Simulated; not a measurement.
# Co4Ta2, PBE: a self-consistent calculation at fixed positions

Program: an electronic-structure code (development build), plane waves with its own PAW datasets. The cell is disordered. It was generated, and needn't be a real material.

## Input

Lengths are in Å, energies in eV and positions fractional. Keys for the starting density, mixing and convergence are left out.

```yaml
crystal:
  lattice:
    - [4.03257, -0.544737, 0.282359]
    - [-0.178233, 4.516332, 0.281213]
    - [0.586818, 0.512282, 4.288686]
  atoms:
    - { symbol: Co, position: [0.438483, 0.630741, 0.549265] }
    - { symbol: Co, position: [0.157988, 0.149559, 0.541971] }
    - { symbol: Co, position: [0.498736, 0.981607, 0.828875] }
    - { symbol: Co, position: [0.303395, 0.520118, 0.118898] }
    - { symbol: Ta, position: [0.926375, 0.924946, 0.141992] }
    - { symbol: Ta, position: [0.850535, 0.46501, 0.834896] }
kpoints:
  mp_grid: { grid: [5, 4, 4], shift: [0.0, 0.0, 0.0] }
magnetization:
  spin_polarized: false
scf:
  occupations: { method: fermi_dirac }
  lower_state_search: "off"
hamiltonian:
  pseudopotentials: { kind: paw }
  xc: pbe
basis:
  ecutwfc: 420
```

## Result

- Free energy: -40365.4232 eV per cell, -6727.5705 eV per atom (its zero depends on the PAW datasets)
- Energy extrapolated to zero smearing: -40365.2971 eV per cell
- Valence electrons: 94
- k-points at the start of the run: 42
- Spin: not polarised

Electrons near each atom are the smooth valence density's integral over a sphere (radii in Å: Co 1.39, Ta 1.40). The spheres may overlap, only waves up to 11 Å⁻¹ are summed, and the values aren't ionic charges.

| Atom | Electrons |
|---|---|
| Co 1 | 17.63 |
| Co 2 | 17.43 |
| Co 3 | 17.66 |
| Co 4 | 17.71 |
| Ta 5 | 11.65 |
| Ta 6 | 11.74 |

Long-wave Fourier components of the smooth valence density, as its integral over the cell times exp(-iG·r), in electrons:

| h k l | d, Å | Re | Im |
|---|---|---|---|
| 0 1 0 | 4.364 | -2.11 | 4.58 |
| 0 0 1 | 4.187 | -0.02 | 11.8 |
| 1 0 0 | 3.922 | -11.5 | -19.9 |
| 0 1 1 | 3.401 | 1.85 | 12.9 |
| 1 -1 0 | 3.272 | 9.25 | 21.1 |
| 1 0 1 | 3.242 | -5.02 | -0.67 |
| 0 1 -1 | 2.746 | -4.56 | -5.11 |
| 1 1 0 | 2.657 | 1.21 | -7.58 |
| 1 -1 1 | 2.612 | -11.1 | -18.0 |
| 1 1 1 | 2.593 | 13.4 | 6.47 |
| 1 0 -1 | 2.591 | 5.87 | 19.4 |
| 1 -1 -1 | 2.546 | -23.7 | 12.3 |
| 0 2 0 | 2.182 | 22.1 | -15.2 |
| 0 2 1 | 2.127 | 21.6 | 23.1 |

This state isn't known to be the ground state.
